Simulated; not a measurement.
# Os2O6K2, LDA +U: a self-consistent calculation at fixed positions

Program: an electronic-structure code (development build), plane waves with its own PAW datasets. The cell is a known structure type with other elements put in, at an estimated volume. It was generated, and needn't be a real material.

## Input

Lengths are in Å, energies in eV and positions fractional. Keys for the starting density, mixing and convergence are left out.

```yaml
crystal:
  lattice:
    - [3.99812923, 0.0, 0.0]
    - [0.0, 3.99812923, 0.0]
    - [0.0, 0.0, 7.99625846]
  atoms:
    - { symbol: Os, position: [0.0, 0.0, 0.0], spin: 3.0 }
    - { symbol: Os, position: [0.0, 0.0, 0.5], spin: 3.0 }
    - { symbol: O, position: [0.5, 0.0, 0.0] }
    - { symbol: O, position: [0.5, 0.0, 0.5] }
    - { symbol: O, position: [0.0, 0.5, 0.0] }
    - { symbol: O, position: [0.0, 0.5, 0.5] }
    - { symbol: O, position: [0.0, 0.0, 0.25] }
    - { symbol: O, position: [0.0, 0.0, 0.75] }
    - { symbol: K, position: [0.5, 0.5, 0.25] }
    - { symbol: K, position: [0.5, 0.5, 0.75] }
kpoints:
  mp_grid: { grid: [5, 5, 3], shift: [0.5, 0.5, 0.0] }
magnetization:
  spin_polarized: true
scf:
  occupations: { method: fermi_dirac, width: 0.0146 }
hamiltonian:
  pseudopotentials: { kind: paw }
  xc: lda
  hubbard:
    projectors: all-electron-ortho-atomic
    sites: [{ species: Os, l: d, u_eff: 3.56 }]
basis:
  ecutwfc: 420
```

## Result

- Free energy: -28551.3357 eV per cell, -2855.1336 eV per atom (its zero depends on the PAW datasets)
- Energy extrapolated to zero smearing: -28551.3346 eV per cell
- Valence electrons: 86
- k-points at the start of the run: 12
- Spin: collinear
- Total spin moment of the cell: about 3.8 μB

Electrons near each atom are the smooth valence density's integral over a sphere (radii in Å: Os 1.40, O 0.95, K 1.40). The spheres may overlap, only waves up to 11 Å⁻¹ are summed, and the values aren't ionic charges. The spin moments are the program's own, from other spheres that don't overlap.

| Atom | Electrons | Spin moment, μB |
|---|---|---|
| Os 1 | 15.18 | 0.79 |
| Os 2 | 15.18 | 0.79 |
| O 3 | 5.65 | 0.22 |
| O 4 | 5.65 | 0.22 |
| O 5 | 5.65 | 0.22 |
| O 6 | 5.65 | 0.22 |
| O 7 | 5.65 | 0.19 |
| O 8 | 5.65 | 0.19 |
| K 9 | 7.91 | 0.00 |
| K 10 | 7.91 | 0.00 |

Long-wave Fourier components of the smooth valence density, as its integral over the cell times exp(-iG·r), in electrons:

| h k l | d, Å | Re | Im |
|---|---|---|---|
| 0 0 2 | 3.998 | 19.8 | 0.00 |
| 0 1 0 | 3.998 | 19.9 | 0.00 |
| 1 0 0 | 3.998 | 19.9 | 0.00 |
| 0 1 2 | 2.827 | 17.6 | 0.00 |
| 0 1 -2 | 2.827 | 17.6 | 0.00 |
| 1 0 2 | 2.827 | 17.6 | 0.00 |
| 1 0 -2 | 2.827 | 17.6 | 0.00 |
| 1 1 0 | 2.827 | 17.6 | 0.00 |
| 1 -1 0 | 2.827 | 17.6 | 0.00 |
| 1 1 2 | 2.308 | -15.8 | 0.00 |
| 1 1 -2 | 2.308 | -15.8 | 0.00 |
| 1 -1 2 | 2.308 | -15.8 | 0.00 |
| 1 -1 -2 | 2.308 | -15.8 | 0.00 |
| 0 0 4 | 1.999 | 33.7 | 0.00 |

This state isn't known to be the ground state.
